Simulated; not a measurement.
# B8Tm4Er7Zn7, a composed functional: a self-consistent calculation at fixed positions

Program: an electronic-structure code (development build), plane waves with its own PAW datasets. The cell is a stack of two films. It was generated, and needn't be a real material.

## Input

Lengths are in Å, energies in eV and positions fractional. Keys for the starting density, mixing and convergence are left out.

```yaml
crystal:
  lattice:
    - [3.704631, 0.000948, -0.000659]
    - [-0.000884, -3.453163, -0.000435]
    - [-0.00667, 0.004721, 37.457706]
  atoms:
    - { symbol: B, position: [0.121194, 0.793644, 0.037036] }
    - { symbol: B, position: [0.153479, 0.340344, 0.119452] }
    - { symbol: B, position: [0.132175, 0.797902, 0.191531] }
    - { symbol: B, position: [0.153273, 0.317085, 0.268457] }
    - { symbol: B, position: [0.139151, 0.301732, 0.066644] }
    - { symbol: B, position: [0.15221, 0.828938, 0.138739] }
    - { symbol: B, position: [0.130275, 0.315213, 0.217898] }
    - { symbol: B, position: [0.139003, 0.815448, 0.29068] }
    - { symbol: Tm, position: [0.64593, 0.283728, 0.012337] }
    - { symbol: Tm, position: [0.620137, 0.799238, 0.088631] }
    - { symbol: Tm, position: [0.621184, 0.302843, 0.166406] }
    - { symbol: Tm, position: [0.638253, 0.816027, 0.243946] }
    - { symbol: Er, position: [0.929488, 0.282357, 0.346762] }
    - { symbol: Er, position: [0.934801, 0.232757, 0.442388] }
    - { symbol: Er, position: [0.925722, 0.278945, 0.536268] }
    - { symbol: Er, position: [0.95172, 0.263625, 0.633982] }
    - { symbol: Er, position: [0.928565, 0.279762, 0.727204] }
    - { symbol: Er, position: [0.937313, 0.264963, 0.823731] }
    - { symbol: Er, position: [0.930172, 0.246101, 0.92092] }
    - { symbol: Zn, position: [0.425446, 0.762694, 0.395417] }
    - { symbol: Zn, position: [0.4411, 0.773563, 0.489665] }
    - { symbol: Zn, position: [0.459715, 0.766299, 0.584256] }
    - { symbol: Zn, position: [0.414814, 0.788061, 0.680528] }
    - { symbol: Zn, position: [0.434091, 0.773262, 0.776573] }
    - { symbol: Zn, position: [0.418135, 0.767216, 0.87087] }
    - { symbol: Zn, position: [0.417196, 0.778468, 0.969984] }
kpoints:
  mp_grid: { grid: [5, 5, 1], shift: [0.0, 0.5, 0.5] }
magnetization:
  spin_polarized: false
scf:
  occupations: { method: fermi_dirac }
  lower_state_search: "off"
hamiltonian:
  pseudopotentials: { kind: paw }
  xc: { exchange: { rpw86: 0.6, pbe: 0.4 }, correlation: pbe }
basis:
  ecutwfc: 420
```

## Result

- Free energy: -161316.9706 eV per cell, -6204.4989 eV per atom (its zero depends on the PAW datasets)
- Energy extrapolated to zero smearing: -161314.4265 eV per cell
- Valence electrons: 354
- k-points at the start of the run: 13
- Spin: not polarised

Electrons near each atom are the smooth valence density's integral over a sphere (radii in Å: B 1.15, Tm 1.40, Er 1.40, Zn 1.40). The spheres may overlap, only waves up to 11 Å⁻¹ are summed, and the values aren't ionic charges.

| Atom | Electrons |
|---|---|
| B 1 | 2.63 |
| B 2 | 2.93 |
| B 3 | 2.77 |
| B 4 | 2.80 |
| B 5 | 2.73 |
| B 6 | 2.91 |
| B 7 | 2.82 |
| B 8 | 2.63 |
| Tm 9 | 21.12 |
| Tm 10 | 21.05 |
| Tm 11 | 21.06 |
| Tm 12 | 21.03 |
| Er 13 | 19.96 |
| Er 14 | 20.04 |
| Er 15 | 20.04 |
| Er 16 | 20.02 |
| Er 17 | 20.04 |
| Er 18 | 20.04 |
| Er 19 | 20.03 |
| Zn 20 | 11.22 |
| Zn 21 | 11.23 |
| Zn 22 | 11.19 |
| Zn 23 | 11.24 |
| Zn 24 | 11.20 |
| Zn 25 | 11.20 |
| Zn 26 | 11.44 |

Long-wave Fourier components of the smooth valence density, as its integral over the cell times exp(-iG·r), in electrons:

| h k l | d, Å | Re | Im |
|---|---|---|---|
| 0 0 1 | 37.458 | 7.14 | 4.39 |
| 0 0 2 | 18.729 | 8.41 | -9.01 |
| 0 0 3 | 12.486 | -6.67 | -6.26 |
| 0 0 4 | 9.364 | 1.78 | 10.2 |
| 0 0 5 | 7.492 | 10.5 | -2.75 |
| 0 0 6 | 6.243 | 0.66 | -8.53 |
| 0 0 7 | 5.351 | -6.22 | 10.4 |
| 0 0 8 | 4.682 | 8.59 | 6.66 |
| 0 0 9 | 4.162 | 5.06 | -11.3 |
| 0 0 10 | 3.746 | -25.7 | -26.3 |
| 1 0 0 | 3.705 | 7.22 | 58.5 |
| 1 0 -1 | 3.687 | -62.4 | -17.8 |
| 1 0 1 | 3.687 | -21.8 | 49.2 |
| 1 0 -2 | 3.635 | -21.8 | -32.4 |

This state isn't known to be the ground state.
